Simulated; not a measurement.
# C5O2SH8, r2SCAN: a self-consistent calculation at fixed positions

Program: an electronic-structure code (development build), plane waves with its own PAW datasets. The system is an isolated atom, molecule or cluster in a periodic box.

## Input

Lengths are in Å, energies in eV and positions fractional. Keys for the starting density, mixing and convergence are left out.

```yaml
crystal:
  lattice:
    - [13.170594, 0.0, 0.0]
    - [0.0, 12.535312, 0.0]
    - [0.0, 0.0, 16.34482]
  atoms:
    - { symbol: C, position: [0.575030953, 0.537678042, 0.372767766] }
    - { symbol: C, position: [0.597523402, 0.479967412, 0.449446865] }
    - { symbol: C, position: [0.607965422, 0.432361165, 0.517386207] }
    - { symbol: O, position: [0.621034772, 0.377648022, 0.587975079] }
    - { symbol: C, position: [0.565035532, 0.433375473, 0.648073403] }
    - { symbol: C, position: [0.486934222, 0.490407695, 0.335766049] }
    - { symbol: S, position: [0.436259281, 0.374926588, 0.649829095] }
    - { symbol: O, position: [0.392575761, 0.451107909, 0.570571741] }
    - { symbol: H, position: [0.643157939, 0.531008971, 0.334587619] }
    - { symbol: H, position: [0.568768036, 0.625073412, 0.388137866] }
    - { symbol: H, position: [0.561305316, 0.511602979, 0.645153527] }
    - { symbol: H, position: [0.592260559, 0.40991553, 0.712458019] }
    - { symbol: H, position: [0.5027947, 0.420852861, 0.30318283] }
    - { symbol: H, position: [0.429500295, 0.480161642, 0.376282407] }
    - { symbol: H, position: [0.454942989, 0.544817886, 0.287541981] }
    - { symbol: H, position: [0.356842061, 0.511252991, 0.596872013] }
kpoints:
  mp_grid: { grid: [1, 1, 1], shift: [0.0, 0.0, 0.0] }
magnetization:
  spin_polarized: false
scf:
  occupations: { method: fixed }
  lower_state_search: "off"
hamiltonian:
  pseudopotentials: { kind: paw }
  xc: r2scan
basis:
  ecutwfc: 500
```

## Result

- Free energy: -3423.4228 eV per cell, -213.9639 eV per atom (its zero depends on the PAW datasets)
- Valence electrons: 46
- k-points at the start of the run: 1
- Spin: not polarised

Electrons near each atom are the smooth valence density's integral over a sphere (radii in Å: C 1.06, O 0.95, S 1.32, H 0.66). The spheres may overlap, only waves up to 11 Å⁻¹ are summed, and the values aren't ionic charges.

| Atom | Electrons |
|---|---|
| C 1 | 4.77 |
| C 2 | 4.45 |
| C 3 | 4.69 |
| O 4 | 6.00 |
| C 5 | 4.72 |
| C 6 | 4.88 |
| S 7 | 5.75 |
| O 8 | 5.85 |
| H 9 | 0.88 |
| H 10 | 0.84 |
| H 11 | 1.03 |
| H 12 | 0.82 |
| H 13 | 0.94 |
| H 14 | 0.98 |
| H 15 | 0.85 |
| H 16 | 1.00 |

Long-wave Fourier components of the smooth valence density, as its integral over the cell times exp(-iG·r), in electrons:

| h k l | d, Å | Re | Im |
|---|---|---|---|
| 0 0 1 | 16.345 | -32.8 | 4.69 |
| 1 0 0 | 13.171 | -37.8 | 6.46 |
| 0 1 0 | 12.535 | -39.5 | -12.9 |
| 1 0 1 | 10.255 | 27.9 | -8.45 |
| 1 0 -1 | 10.255 | 25.0 | -2.39 |
| 0 1 1 | 9.947 | 36.8 | 7.35 |
| 0 1 -1 | 9.947 | 19.7 | 11.7 |
| 1 1 0 | 9.080 | 34.0 | 4.91 |
| 1 -1 0 | 9.080 | 31.1 | -15.6 |
| 0 0 2 | 8.172 | 5.93 | -8.20 |
| 1 1 1 | 7.938 | -32.7 | -0.95 |
| 1 1 -1 | 7.938 | -16.0 | -5.13 |
| 1 -1 1 | 7.938 | -15.8 | 11.8 |
| 1 -1 -1 | 7.938 | -26.8 | 11.8 |

This state isn't known to be the ground state.
